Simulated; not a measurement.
# B2La4SmN6, r2SCAN: a self-consistent calculation at fixed positions

Program: an electronic-structure code (development build), plane waves with its own PAW datasets. The cell is a crystal's, with a point defect. It was generated, and needn't be a real material.

## Input

Lengths are in Å, energies in eV and positions fractional. Keys for the starting density, mixing and convergence are left out.

```yaml
crystal:
  lattice:
    - [-0.036381, 3.627748, 0.017943]
    - [6.292986, -1.87604, 0.029776]
    - [2.449079, -0.067348, -8.573638]
  atoms:
    - { symbol: B, position: [0.939274, 0.878529, 0.599949] }
    - { symbol: B, position: [0.070589, 0.111342, 0.423281] }
    - { symbol: La, position: [0.370816, 0.786186, 0.36416] }
    - { symbol: Sm, position: [0.629691, 0.23623, 0.635807] }
    - { symbol: La, position: [0.251846, 0.603927, 0.814648] }
    - { symbol: La, position: [0.678008, 0.385531, 0.174308] }
    - { symbol: "N", position: [0.005503, 0.046104, 0.277442] }
    - { symbol: "N", position: [0.947248, 0.954638, 0.747981] }
    - { symbol: "N", position: [0.343396, 0.690445, 0.077929] }
    - { symbol: "N", position: [0.666235, 0.317372, 0.926159] }
    - { symbol: La, position: [0.026959, 0.991986, 0.020063] }
    - { symbol: "N", position: [0.182511, 0.355474, 0.4212] }
    - { symbol: "N", position: [0.813914, 0.655604, 0.589706] }
kpoints:
  mp_grid: { grid: [5, 3, 2], shift: [0.0, 0.5, 0.5] }
magnetization:
  spin_polarized: false
scf:
  occupations: { method: methfessel_paxton, width: 0.0823 }
hamiltonian:
  pseudopotentials: { kind: paw }
  xc: r2scan
basis:
  ecutwfc: 500
```

## Result

- Free energy: -35952.2446 eV per cell, -2765.5573 eV per atom (its zero depends on the PAW datasets)
- Energy extrapolated to zero smearing: -35952.2455 eV per cell
- Valence electrons: 96
- k-points at the start of the run: 15
- Spin: not polarised

Electrons near each atom are the smooth valence density's integral over a sphere (radii in Å: B 1.15, La 1.40, Sm 1.40, N 1.02). The spheres may overlap, only waves up to 11 Å⁻¹ are summed, and the values aren't ionic charges.

| Atom | Electrons |
|---|---|
| B 1 | 3.99 |
| B 2 | 3.86 |
| La 3 | 8.33 |
| Sm 4 | 13.70 |
| La 5 | 8.31 |
| La 6 | 8.31 |
| N 7 | 5.17 |
| N 8 | 4.99 |
| N 9 | 4.80 |
| N 10 | 4.84 |
| La 11 | 8.34 |
| N 12 | 4.93 |
| N 13 | 5.08 |

Long-wave Fourier components of the smooth valence density, as its integral over the cell times exp(-iG·r), in electrons:

| h k l | d, Å | Re | Im |
|---|---|---|---|
| 0 0 1 | 8.588 | -3.44 | 3.50 |
| 0 1 0 | 6.043 | 1.94 | -4.84 |
| 0 1 1 | 5.718 | 0.83 | 1.77 |
| 0 1 -1 | 4.416 | -3.76 | 4.96 |
| 0 0 2 | 4.294 | -1.47 | -6.43 |
| 0 1 2 | 4.052 | -6.98 | 0.10 |
| 1 -1 0 | 3.490 | -1.39 | -4.34 |
| 1 0 0 | 3.458 | 2.02 | 3.36 |
| 1 -1 -1 | 3.336 | -6.00 | 4.40 |
| 1 0 1 | 3.285 | -7.58 | -3.63 |
| 1 -1 1 | 3.139 | 5.96 | -3.37 |
| 1 0 -1 | 3.136 | 8.76 | -1.41 |
| 0 1 -2 | 3.126 | 3.29 | -0.06 |
| 0 2 1 | 3.125 | 15.9 | -3.01 |

This state isn't known to be the ground state.
